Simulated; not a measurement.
# Th4C4, r2SCAN: a self-consistent calculation at fixed positions

Program: an electronic-structure code (development build), plane waves with its own PAW datasets. The cell is strained, with displaced atoms. It was generated, and needn't be a real material.

## Input

Lengths are in Å, energies in eV and positions fractional. Keys for the starting density, mixing and convergence are left out.

```yaml
crystal:
  lattice:
    - [-5.716252, 0.01118, -0.001254]
    - [0.001254, 0.005925, 5.732164]
    - [2.846319, 5.746179, -2.85953]
  atoms:
    - { symbol: Th, position: [0.002698, 0.00795, 0.988402] }
    - { symbol: Th, position: [0.490302, 0.474517, 0.990286] }
    - { symbol: Th, position: [0.746407, 0.260133, 0.508692] }
    - { symbol: Th, position: [0.286773, 0.73936, 0.496578] }
    - { symbol: C, position: [0.769391, 0.74802, 0.509272] }
    - { symbol: C, position: [0.233182, 0.223251, 0.489352] }
    - { symbol: C, position: [0.996918, 0.489376, 0.014144] }
    - { symbol: C, position: [0.490534, 0.999601, 0.001775] }
kpoints:
  mp_grid: { grid: [4, 4, 3], shift: [0.0, 0.0, 0.0] }
magnetization:
  spin_polarized: false
scf:
  occupations: { method: fermi_dirac }
  lower_state_search: "off"
hamiltonian:
  pseudopotentials: { kind: paw }
  xc: r2scan
basis:
  ecutwfc: 500
```

## Result

- Free energy: -53985.4496 eV per cell, -6748.1812 eV per atom (its zero depends on the PAW datasets)
- Energy extrapolated to zero smearing: -53985.4161 eV per cell
- Valence electrons: 64
- k-points at the start of the run: 26
- Spin: not polarised

Electrons near each atom are the smooth valence density's integral over a sphere (radii in Å: Th 1.40, C 1.06). The spheres may overlap, only waves up to 11 Å⁻¹ are summed, and the values aren't ionic charges.

| Atom | Electrons |
|---|---|
| Th 1 | 8.38 |
| Th 2 | 8.35 |
| Th 3 | 8.35 |
| Th 4 | 8.37 |
| C 5 | 3.47 |
| C 6 | 3.45 |
| C 7 | 3.48 |
| C 8 | 3.45 |

Long-wave Fourier components of the smooth valence density, as the integral over the cell of the density times exp(-iG·r), in electrons:

| h k l | d, Å | Re | Im |
|---|---|---|---|
| 0 0 1 | 5.755 | -0.02 | 1.01 |
| 0 1 0 | 5.135 | -0.33 | -1.83 |
| 1 0 0 | 5.128 | -1.11 | -0.56 |
| 0 1 -1 | 5.127 | 0.35 | -2.27 |
| 1 0 -1 | 5.112 | 2.14 | -0.77 |
| 1 -1 0 | 4.048 | 0.24 | 0.18 |
| 1 1 -1 | 4.047 | -0.04 | 0.87 |
| 1 1 0 | 3.317 | 7.21 | -1.11 |
| 1 -1 1 | 3.313 | 7.12 | -0.02 |
| 1 -1 -1 | 3.309 | 6.92 | -1.46 |
| 1 1 -2 | 3.304 | 7.07 | -2.56 |
| 0 1 1 | 3.191 | 0.25 | -0.91 |
| 1 0 1 | 3.191 | -0.14 | -0.69 |
| 0 1 -2 | 3.185 | -0.17 | -1.58 |

This state isn't known to be the ground state.
